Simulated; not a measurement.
# CoCl2, PBE: a self-consistent calculation at fixed positions

Program: an electronic-structure code (development build), plane waves with its own PAW datasets. The cell is a known structure type with other elements put in, at an estimated volume. It was generated, and needn't be a real material.

## Input

Lengths are in Å, energies in eV and positions fractional. Keys for the starting density, mixing and convergence are left out.

```yaml
crystal:
  lattice:
    - [0.014153, -1.845527, 2.993994]
    - [1.009509, -1.545012, -2.993994]
    - [5.117327, 1.545012, 2.993994]
  atoms:
    - { symbol: Co, position: [0.0, 0.0, 0.0] }
    - { symbol: Cl, position: [0.75, 0.25, 0.75] }
    - { symbol: Cl, position: [0.25, 0.75, 0.25] }
kpoints:
  mp_grid: { grid: [6, 6, 3], shift: [0.0, 0.0, 0.0] }
magnetization:
  spin_polarized: false
scf:
  occupations: { method: methfessel_paxton, width: 0.0289 }
  lower_state_search: "off"
hamiltonian:
  pseudopotentials: { kind: paw }
  xc: pbe
basis:
  ecutwfc: 420
```

## Result

- Free energy: -7285.8021 eV per cell, -2428.6007 eV per atom (its zero depends on the PAW datasets)
- Energy extrapolated to zero smearing: -7285.8023 eV per cell
- Valence electrons: 31
- k-points at the start of the run: 34
- Spin: not polarised

Electrons near each atom are the smooth valence density's integral over a sphere (radii in Å: Co 1.39, Cl 1.28). The spheres may overlap, only waves up to 11 Å⁻¹ are summed, and the values aren't ionic charges.

| Atom | Electrons |
|---|---|
| Co 1 | 16.21 |
| Cl 2 | 6.15 |
| Cl 3 | 6.15 |

Long-wave Fourier components of the smooth valence density, as the integral over the cell of the density times exp(-iG·r), in electrons:

| h k l | d, Å | Re | Im |
|---|---|---|---|
| 0 0 1 | 5.779 | 15.4 | 0.00 |
| 1 0 0 | 3.013 | 12.5 | 0.00 |
| 0 1 0 | 3.013 | 12.5 | 0.00 |
| 1 -1 1 | 2.994 | 12.5 | 0.00 |
| 0 0 2 | 2.889 | 5.76 | 0.00 |
| 1 0 1 | 2.886 | 5.73 | 0.00 |
| 0 1 -1 | 2.886 | 5.73 | 0.00 |
| 1 -1 0 | 2.866 | 5.76 | 0.00 |
| 0 1 1 | 2.499 | 16.3 | 0.00 |
| 1 0 -1 | 2.499 | 16.3 | 0.00 |
| 1 -1 2 | 2.490 | 16.3 | 0.00 |
| 1 0 2 | 2.295 | 10.6 | 0.00 |
| 0 1 -2 | 2.295 | 10.6 | 0.00 |
| 1 -1 -1 | 2.284 | 10.6 | 0.00 |

This state isn't known to be the ground state. Spin polarisation was switched off, and a magnetic state may lie much lower.
